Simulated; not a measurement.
# F2Ba2Cl2Pd, PBE: a self-consistent calculation at fixed positions

Program: an electronic-structure code (development build), plane waves with its own PAW datasets. The cell is a known structure type with other elements put in, then strained and with its atoms displaced. It was generated, and needn't be a real material.

## Input

Lengths are in Å, energies in eV and positions fractional. Keys for the starting density, mixing and convergence are left out.

```yaml
crystal:
  lattice:
    - [-0.020025, 4.551824, 0.023573]
    - [4.567039, -0.020025, -0.015826]
    - [2.300356, 2.22591, -7.728228]
  atoms:
    - { symbol: F, position: [0.748014, 0.262733, 0.505418] }
    - { symbol: F, position: [0.253184, 0.756614, 0.493481] }
    - { symbol: Ba, position: [0.387463, 0.368686, 0.272394] }
    - { symbol: Ba, position: [0.632459, 0.621728, 0.724572] }
    - { symbol: Cl, position: [0.509768, 0.998377, 0.007132] }
    - { symbol: Cl, position: [0.004371, 0.499806, 0.999856] }
    - { symbol: Pd, position: [0.989367, 0.003486, 0.00698] }
kpoints:
  mp_grid: { grid: [4, 4, 3], shift: [0.0, 0.5, 0.5] }
magnetization:
  spin_polarized: false
scf:
  occupations: { method: fermi_dirac }
  lower_state_search: "off"
hamiltonian:
  pseudopotentials: { kind: paw }
  xc: pbe
basis:
  ecutwfc: 420
```

## Result

- Free energy: -22657.3580 eV per cell, -3236.7654 eV per atom (its zero depends on the PAW datasets)
- Energy extrapolated to zero smearing: -22657.3304 eV per cell
- Valence electrons: 66
- k-points at the start of the run: 24
- Spin: not polarised

Electrons near each atom are the smooth valence density's integral over a sphere (radii in Å: F 0.96, Ba 1.40, Cl 1.28, Pd 1.40). The spheres may overlap, only waves up to 11 Å⁻¹ are summed, and the values aren't ionic charges.

| Atom | Electrons |
|---|---|
| F 1 | 6.66 |
| F 2 | 6.66 |
| Ba 3 | 7.34 |
| Ba 4 | 7.33 |
| Cl 5 | 6.55 |
| Cl 6 | 6.52 |
| Pd 7 | 17.77 |

Long-wave Fourier components of the smooth valence density, as its integral over the cell times exp(-iG·r), in electrons:

| h k l | d, Å | Re | Im |
|---|---|---|---|
| 0 0 1 | 7.732 | 13.3 | -1.10 |
| 0 1 1 | 4.388 | 8.43 | -1.46 |
| 1 0 0 | 4.378 | 6.17 | 1.64 |
| 0 1 0 | 4.372 | 6.35 | -0.50 |
| 1 0 1 | 4.354 | 7.71 | 1.10 |
| 0 0 2 | 3.866 | 25.8 | -1.70 |
| 0 1 2 | 3.430 | 19.1 | -1.32 |
| 1 0 -1 | 3.429 | 20.1 | 0.87 |
| 0 1 -1 | 3.407 | 19.4 | 0.66 |
| 1 0 2 | 3.394 | 21.0 | -0.07 |
| 1 -1 0 | 3.238 | 0.88 | 0.10 |
| 1 1 1 | 3.210 | 0.83 | 1.01 |
| 1 -1 -1 | 3.000 | 14.8 | 2.43 |
| 1 -1 1 | 2.974 | 14.6 | 1.79 |

This state isn't known to be the ground state.
